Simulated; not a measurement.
# ReF6Rb2, PBE: a self-consistent calculation at fixed positions

Program: an electronic-structure code (development build), plane waves with its own PAW datasets. The cell is strained, with displaced atoms. It was generated, and needn't be a real material.

## Input

Lengths are in Å, energies in eV and positions fractional. Keys for the starting density, mixing and convergence are left out.

```yaml
crystal:
  lattice:
    - [3.094409, 5.086911, 0.197738]
    - [-2.802959, 4.918642, 0.094118]
    - [0.081576, 0.132655, 4.52354]
  atoms:
    - { symbol: Re, position: [0.018912, 0.981599, 0.995327] }
    - { symbol: F, position: [0.322051, 0.839953, 0.198737] }
    - { symbol: F, position: [0.861146, 0.307467, 0.230648] }
    - { symbol: F, position: [0.862035, 0.823118, 0.223834] }
    - { symbol: F, position: [0.162816, 0.168102, 0.763231] }
    - { symbol: F, position: [0.155575, 0.673239, 0.784263] }
    - { symbol: F, position: [0.683117, 0.173366, 0.775579] }
    - { symbol: Rb, position: [0.347569, 0.341126, 0.298661] }
    - { symbol: Rb, position: [0.661906, 0.671178, 0.697991] }
kpoints:
  mp_grid: { grid: [4, 4, 4], shift: [0.5, 0.5, 0.0] }
magnetization:
  spin_polarized: false
scf:
  occupations: { method: fermi_dirac }
  lower_state_search: "off"
hamiltonian:
  pseudopotentials: { kind: paw }
  xc: pbe
basis:
  ecutwfc: 420
```

## Result

- Free energy: -22256.4387 eV per cell, -2472.9376 eV per atom (its zero depends on the PAW datasets)
- Energy extrapolated to zero smearing: -22256.2511 eV per cell
- Valence electrons: 75
- k-points at the start of the run: 32
- Spin: not polarised

Electrons near each atom are the smooth valence density's integral over a sphere (radii in Å: Re 1.40, F 0.96, Rb 1.40). The spheres may overlap, only waves up to 11 Å⁻¹ are summed, and the values aren't ionic charges.

| Atom | Electrons |
|---|---|
| Re 1 | 14.89 |
| F 2 | 6.79 |
| F 3 | 6.75 |
| F 4 | 6.81 |
| F 5 | 6.77 |
| F 6 | 6.83 |
| F 7 | 6.71 |
| Rb 8 | 7.50 |
| Rb 9 | 7.49 |

Long-wave Fourier components of the smooth valence density, as its integral over the cell times exp(-iG·r), in electrons:

| h k l | d, Å | Re | Im |
|---|---|---|---|
| 1 0 0 | 5.200 | 14.2 | -2.03 |
| 1 1 0 | 4.990 | 13.8 | 0.24 |
| 0 1 0 | 4.951 | 12.1 | 1.04 |
| 0 0 1 | 4.516 | 13.8 | 0.52 |
| 1 0 1 | 3.514 | 12.1 | -2.91 |
| 1 1 1 | 3.448 | 11.8 | -0.24 |
| 0 1 1 | 3.337 | 13.2 | 2.53 |
| 0 1 -1 | 3.336 | 9.88 | 2.43 |
| 1 0 -1 | 3.314 | 10.5 | -1.47 |
| 1 1 -1 | 3.257 | 12.7 | 0.35 |
| 2 1 0 | 2.969 | 5.50 | -0.09 |
| 1 -1 0 | 2.944 | 5.22 | -2.00 |
| 1 2 0 | 2.829 | 4.66 | -1.50 |
| 2 0 0 | 2.600 | -8.27 | -0.50 |

This state isn't known to be the ground state.
